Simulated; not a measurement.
# Sc4S4, a composed functional: a self-consistent calculation at fixed positions

Program: an electronic-structure code (development build), plane waves with its own PAW datasets. The cell is disordered. It was generated, and needn't be a real material.

## Input

Lengths are in Å, energies in eV and positions fractional. Keys for the starting density, mixing and convergence are left out.

```yaml
crystal:
  lattice:
    - [6.277123, 1.233488, 0.927468]
    - [-0.456201, 4.324635, 0.812618]
    - [0.245088, -0.27997, 5.00999]
  atoms:
    - { symbol: Sc, position: [0.0733, 0.549547, 0.262216] }
    - { symbol: Sc, position: [0.674832, 0.605263, 0.660413] }
    - { symbol: Sc, position: [0.846926, 0.116004, 0.04072] }
    - { symbol: Sc, position: [0.451195, 0.173344, 0.433426] }
    - { symbol: S, position: [0.458573, 0.708652, 0.16936] }
    - { symbol: S, position: [0.28623, 0.808066, 0.829003] }
    - { symbol: S, position: [0.138486, 0.41692, 0.753015] }
    - { symbol: S, position: [0.414127, 0.234718, 0.935788] }
kpoints:
  mp_grid: { grid: [3, 4, 4], shift: [0.5, 0.0, 0.0] }
magnetization:
  spin_polarized: false
scf:
  occupations: { method: fermi_dirac }
  lower_state_search: "off"
hamiltonian:
  pseudopotentials: { kind: paw }
  xc:
    exchange: { pbe: { weight: 1.0, kappa: 0.457, mu: 0.137 } }
    correlation: pbe
basis:
  ecutwfc: 420
```

## Result

- Free energy: -11972.2305 eV per cell, -1496.5288 eV per atom (its zero depends on the PAW datasets)
- Energy extrapolated to zero smearing: -11972.1020 eV per cell
- Valence electrons: 68
- k-points at the start of the run: 26
- Spin: not polarised

Electrons near each atom are the smooth valence density's integral over a sphere (radii in Å: Sc 1.40, S 1.32). The spheres may overlap, only waves up to 11 Å⁻¹ are summed, and the values aren't ionic charges.

| Atom | Electrons |
|---|---|
| Sc 1 | 9.78 |
| Sc 2 | 9.68 |
| Sc 3 | 9.58 |
| Sc 4 | 10.00 |
| S 5 | 5.63 |
| S 6 | 5.83 |
| S 7 | 5.76 |
| S 8 | 5.81 |

Long-wave Fourier components of the smooth valence density, as its integral over the cell times exp(-iG·r), in electrons:

| h k l | d, Å | Re | Im |
|---|---|---|---|
| 1 0 0 | 6.331 | -6.42 | -3.28 |
| 0 0 1 | 4.914 | 3.34 | -1.02 |
| 0 1 0 | 4.371 | -7.05 | -3.58 |
| 1 0 1 | 4.243 | 4.89 | -3.72 |
| 1 1 0 | 3.764 | -5.49 | 3.88 |
| 1 0 -1 | 3.600 | 9.87 | 5.27 |
| 0 1 1 | 3.452 | 3.57 | -2.86 |
| 1 -1 0 | 3.451 | -4.94 | 1.08 |
| 1 1 1 | 3.309 | 22.2 | 1.97 |
| 2 0 0 | 3.166 | 4.14 | 1.70 |
| 0 1 -1 | 3.107 | 7.56 | 0.23 |
| 2 0 1 | 2.892 | 0.04 | -3.53 |
| 1 -1 1 | 2.835 | 0.64 | 20.6 |
| 1 -1 -1 | 2.813 | -5.33 | 2.39 |

This state isn't known to be the ground state.
